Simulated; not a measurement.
# PF3, RPBE: a self-consistent calculation at fixed positions

Program: an electronic-structure code (development build), plane waves with its own PAW datasets. The system is an isolated atom, molecule or cluster in a periodic box.

## Input

Lengths are in Å, energies in eV and positions fractional. Keys for the starting density, mixing and convergence are left out.

```yaml
crystal:
  lattice:
    - [11.947562, 0.0, 0.0]
    - [0.0, 12.516718, 0.0]
    - [0.0, 0.0, 12.260938]
  atoms:
    - { symbol: P, position: [0.541271748, 0.506620008, 0.482315018] }
    - { symbol: F, position: [0.565392803, 0.414844861, 0.57650091] }
    - { symbol: F, position: [0.434607197, 0.449421286, 0.42349909] }
    - { symbol: F, position: [0.466593426, 0.585155139, 0.561948687] }
kpoints:
  mp_grid: { grid: [1, 1, 1], shift: [0.0, 0.0, 0.0] }
magnetization:
  spin_polarized: false
scf:
  occupations: { method: cold, width: 0.0367 }
  lower_state_search: "off"
hamiltonian:
  pseudopotentials: { kind: paw }
  xc: rpbe
basis:
  ecutwfc: 420
```

## Result

- Free energy: -3191.5102 eV per cell, -797.8775 eV per atom (its zero depends on the PAW datasets)
- Energy extrapolated to zero smearing: -3191.5102 eV per cell
- Valence electrons: 26
- k-points at the start of the run: 1
- Spin: not polarised

Electrons near each atom are the smooth valence density's integral over a sphere (radii in Å: P 1.39, F 0.96). The spheres may overlap, only waves up to 11 Å⁻¹ are summed, and the values aren't ionic charges.

| Atom | Electrons |
|---|---|
| P 1 | 6.82 |
| F 2 | 6.74 |
| F 3 | 6.76 |
| F 4 | 6.75 |

Long-wave Fourier components of the smooth valence density, as its integral over the cell times exp(-iG·r), in electrons:

| h k l | d, Å | Re | Im |
|---|---|---|---|
| 0 1 0 | 12.517 | -23.0 | -2.00 |
| 0 0 1 | 12.261 | -23.2 | 2.18 |
| 1 0 0 | 11.948 | -23.8 | -0.34 |
| 0 1 1 | 8.759 | 19.9 | 0.09 |
| 0 1 -1 | 8.759 | 21.2 | 3.10 |
| 1 1 0 | 8.642 | 22.3 | 2.01 |
| 1 -1 0 | 8.642 | 19.9 | -1.16 |
| 1 0 1 | 8.557 | 19.4 | -1.84 |
| 1 0 -1 | 8.557 | 23.1 | 2.41 |
| 1 1 1 | 7.064 | -17.5 | 1.23 |
| 1 1 -1 | 7.064 | -22.3 | -4.42 |
| 1 -1 1 | 7.064 | -16.7 | 1.05 |
| 1 -1 -1 | 7.064 | -18.7 | 0.72 |
| 0 2 0 | 6.258 | 15.3 | 3.63 |

This state isn't known to be the ground state.
